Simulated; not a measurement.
# LuAs, a composed functional: a self-consistent calculation at fixed positions

Program: an electronic-structure code (development build), plane waves with its own PAW datasets. The cell is a known structure type with other elements put in, then strained and with its atoms displaced. It was generated, and needn't be a real material.

## Input

Lengths are in Å, energies in eV and positions fractional. Keys for the starting density, mixing and convergence are left out.

```yaml
crystal:
  lattice:
    - [0.065977, 3.031038, 2.994768]
    - [2.959149, 0.103884, 2.95686]
    - [3.004816, 3.038799, 0.058216]
  atoms:
    - { symbol: Lu, position: [0.961669, 0.050093, 0.011798] }
    - { symbol: As, position: [0.489985, 0.518901, 0.391623] }
kpoints:
  mp_grid: { grid: [5, 5, 5], shift: [0.0, 0.0, 0.0] }
magnetization:
  spin_polarized: false
scf:
  occupations: { method: fermi_dirac }
  lower_state_search: "off"
hamiltonian:
  pseudopotentials: { kind: paw }
  xc: { exchange: rpbe, correlation: pbe }
basis:
  ecutwfc: 420
```

## Result

- Free energy: -19608.9116 eV per cell, -9804.4558 eV per atom (its zero depends on the PAW datasets)
- Energy extrapolated to zero smearing: -19608.9114 eV per cell
- Valence electrons: 40
- k-points at the start of the run: 63
- Spin: not polarised

Electrons near each atom are the smooth valence density's integral over a sphere (radii in Å: Lu 1.40, As 1.40). The spheres may overlap, only waves up to 11 Å⁻¹ are summed, and the values aren't ionic charges.

| Atom | Electrons |
|---|---|
| Lu 1 | 22.84 |
| As 2 | 14.29 |

Long-wave Fourier components of the smooth valence density, as its integral over the cell times exp(-iG·r), in electrons:

| h k l | d, Å | Re | Im |
|---|---|---|---|
| 1 1 1 | 3.504 | 9.35 | -9.33 |
| 0 0 1 | 3.414 | 9.80 | -8.34 |
| 1 0 0 | 3.402 | 6.84 | 3.69 |
| 0 1 0 | 3.345 | 6.50 | -4.36 |
| 1 0 1 | 2.980 | 24.3 | 9.67 |
| 0 1 1 | 2.947 | 24.1 | -1.08 |
| 1 1 0 | 2.946 | 26.9 | -1.81 |
| 1 1 2 | 2.136 | 15.1 | 4.37 |
| 2 1 1 | 2.130 | 19.2 | 6.05 |
| 1 2 1 | 2.090 | 18.2 | -2.25 |
| 1 0 -1 | 2.077 | 18.4 | -0.24 |
| 0 1 -1 | 2.062 | 17.7 | -8.35 |
| 1 -1 0 | 2.057 | 18.1 | 8.10 |
| 2 1 2 | 1.830 | 10.2 | -6.08 |

This state isn't known to be the ground state.
